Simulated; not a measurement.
# IrY, r2SCAN0: a self-consistent calculation at fixed positions

Program: an electronic-structure code (development build), plane waves with its own PAW datasets. The cell matches entry 1523282 of the Crystallography Open Database, at 1.044 times its volume per atom.

## Input

Lengths are in Å, energies in eV and positions fractional. Keys for the starting density, mixing and convergence are left out.

```yaml
crystal:
  lattice:
    - [3.448991, 0.0, 0.0]
    - [0.0, 3.448991, 0.0]
    - [0.0, 0.0, 3.448991]
  atoms:
    - { symbol: Ir, position: [0.0, 0.0, 0.0] }
    - { symbol: "Y", position: [0.5, 0.5, 0.5] }
kpoints:
  mp_grid: { grid: [3, 3, 3], shift: [0, 0, 0] }
magnetization:
  spin_polarized: false
scf:
  occupations: { method: fermi_dirac }
hamiltonian:
  pseudopotentials: { kind: paw }
  xc: r2scan0
basis:
  ecutwfc: 500
```

## Result

The hybrid ran on the mesh above. Its free energy and density were then corrected to a 5×5×5 mesh, by adding the change that an r2SCAN run showed between the two meshes.

- Free energy: -15806.3225 eV per cell, -7903.1612 eV per atom (its zero depends on the PAW datasets)
- Valence electrons: 28
- k-points at the start of the run: 4
- Spin: not polarised

Electrons near each atom are the smooth valence density's integral over a sphere (radii in Å: Ir 1.40, Y 1.40). The spheres may overlap, only waves up to 11 Å⁻¹ are summed, and the values aren't ionic charges.

| Atom | Electrons |
|---|---|
| Ir 1 | 15.96 |
| Y 2 | 8.91 |

Long-wave Fourier components of the smooth valence density, as its integral over the cell times exp(-iG·r), in electrons:

| h k l | d, Å | Re | Im |
|---|---|---|---|
| 0 0 1 | 3.449 | 5.30 | 0.00 |
| 0 1 0 | 3.449 | 5.30 | 0.00 |
| 1 0 0 | 3.449 | 5.30 | 0.00 |
| 0 1 1 | 2.439 | 11.8 | 0.00 |
| 0 1 -1 | 2.439 | 11.8 | 0.00 |
| 1 0 1 | 2.439 | 11.8 | 0.00 |
| 1 0 -1 | 2.439 | 11.8 | 0.00 |
| 1 1 0 | 2.439 | 11.8 | 0.00 |
| 1 -1 0 | 2.439 | 11.8 | 0.00 |
| 1 1 1 | 1.991 | 2.70 | 0.00 |
| 1 1 -1 | 1.991 | 2.70 | 0.00 |
| 1 -1 1 | 1.991 | 2.70 | 0.00 |
| 1 -1 -1 | 1.991 | 2.70 | 0.00 |
| 0 0 2 | 1.724 | 6.11 | 0.00 |

This state isn't known to be the ground state.
